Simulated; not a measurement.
# TbMo6S8, PBE +U: a self-consistent calculation at fixed positions

Program: an electronic-structure code (development build), plane waves with its own PAW datasets. The cell is a known structure type with other elements put in, at an estimated volume. It was generated, and needn't be a real material.

## Input

Lengths are in Å, energies in eV and positions fractional. Keys for the starting density, mixing and convergence are left out.

```yaml
crystal:
  lattice:
    - [4.484424, 2.589081, 3.723515]
    - [-4.484424, 2.589081, 3.723515]
    - [0.0, -5.178171, 3.723515]
  atoms:
    - { symbol: Tb, position: [0.0, 0.0, 0.0], spin: 6.0 }
    - { symbol: Mo, position: [0.42039, 0.22306, 0.56021], spin: 2.0 }
    - { symbol: Mo, position: [0.56021, 0.42039, 0.22306], spin: 2.0 }
    - { symbol: Mo, position: [0.22306, 0.56021, 0.42039], spin: 2.0 }
    - { symbol: Mo, position: [0.57961, 0.77694, 0.43979], spin: 2.0 }
    - { symbol: Mo, position: [0.43979, 0.57961, 0.77694], spin: 2.0 }
    - { symbol: Mo, position: [0.77694, 0.43979, 0.57961], spin: 2.0 }
    - { symbol: S, position: [0.1274, 0.3688, 0.7536] }
    - { symbol: S, position: [0.7536, 0.1274, 0.3688] }
    - { symbol: S, position: [0.3688, 0.7536, 0.1274] }
    - { symbol: S, position: [0.8726, 0.6312, 0.2464] }
    - { symbol: S, position: [0.2464, 0.8726, 0.6312] }
    - { symbol: S, position: [0.6312, 0.2464, 0.8726] }
    - { symbol: S, position: [0.2377, 0.2377, 0.2377] }
    - { symbol: S, position: [0.7623, 0.7623, 0.7623] }
kpoints:
  mp_grid: { grid: [3, 3, 3], shift: [0.0, 0.0, 0.0] }
magnetization:
  spin_polarized: true
scf:
  occupations: { method: methfessel_paxton, width: 0.136 }
hamiltonian:
  pseudopotentials: { kind: paw }
  xc: pbe
  hubbard:
    sites: [{ species: Tb, l: f, u_eff: 2.14 }]
    projectors: all-electron-ortho-atomic
basis:
  ecutwfc: 420
```

## Result

- Free energy: -46909.7035 eV per cell, -3127.3136 eV per atom (its zero depends on the PAW datasets)
- Energy extrapolated to zero smearing: -46909.7051 eV per cell
- Valence electrons: 151
- k-points at the start of the run: 14 (the crystal's symmetry wasn't imposed)
- Spin: collinear
- Total spin moment of the cell: about 6.0 μB

Electrons near each atom are the smooth valence density's integral over a sphere (radii in Å: Tb 1.40, Mo 1.40, S 1.32). The spheres may overlap, only waves up to 11 Å⁻¹ are summed, and the values aren't ionic charges. The spin moments are the program's own, from other spheres that don't overlap.

| Atom | Electrons | Spin moment, μB |
|---|---|---|
| Tb 1 | 16.68 | 5.86 |
| Mo 2 | 13.12 | 0.01 |
| Mo 3 | 13.12 | 0.00 |
| Mo 4 | 13.12 | 0.00 |
| Mo 5 | 13.12 | 0.01 |
| Mo 6 | 13.12 | 0.00 |
| Mo 7 | 13.12 | 0.00 |
| S 8 | 5.60 | 0.00 |
| S 9 | 5.60 | 0.00 |
| S 10 | 5.60 | 0.00 |
| S 11 | 5.60 | 0.00 |
| S 12 | 5.60 | 0.00 |
| S 13 | 5.60 | 0.00 |
| S 14 | 5.68 | 0.00 |
| S 15 | 5.68 | 0.00 |

Eigenvalues of the Hubbard occupation matrices (spin up; spin down):

- Tb 1 4f: 1.00 1.00 1.00 1.00 1.00 1.00 1.00; 0.01 0.01 0.01 0.02 0.03 0.10 1.00

Long-wave Fourier components of the smooth valence density, as its integral over the cell times exp(-iG·r), in electrons:

| h k l | d, Å | Re | Im |
|---|---|---|---|
| 0 0 1 | 6.377 | -22.0 | 0.00 |
| 1 0 0 | 6.377 | -22.0 | 0.00 |
| 0 1 0 | 6.377 | -22.0 | 0.00 |
| 1 0 1 | 4.535 | 22.4 | 0.00 |
| 0 1 1 | 4.535 | 22.4 | 0.00 |
| 1 1 0 | 4.535 | 22.4 | 0.00 |
| 1 0 -1 | 4.484 | 20.8 | 0.00 |
| 0 1 -1 | 4.484 | 20.8 | 0.00 |
| 1 -1 0 | 4.484 | 20.8 | 0.00 |
| 1 1 1 | 3.724 | 27.3 | 0.00 |
| 1 -1 1 | 3.668 | 17.9 | 0.00 |
| 1 -1 -1 | 3.668 | 17.9 | 0.00 |
| 1 1 -1 | 3.668 | 17.9 | 0.00 |
| 0 0 2 | 3.189 | 5.19 | 0.00 |

This state isn't known to be the ground state. An open f shell has many self-consistent states, and a run often ends in a higher one.
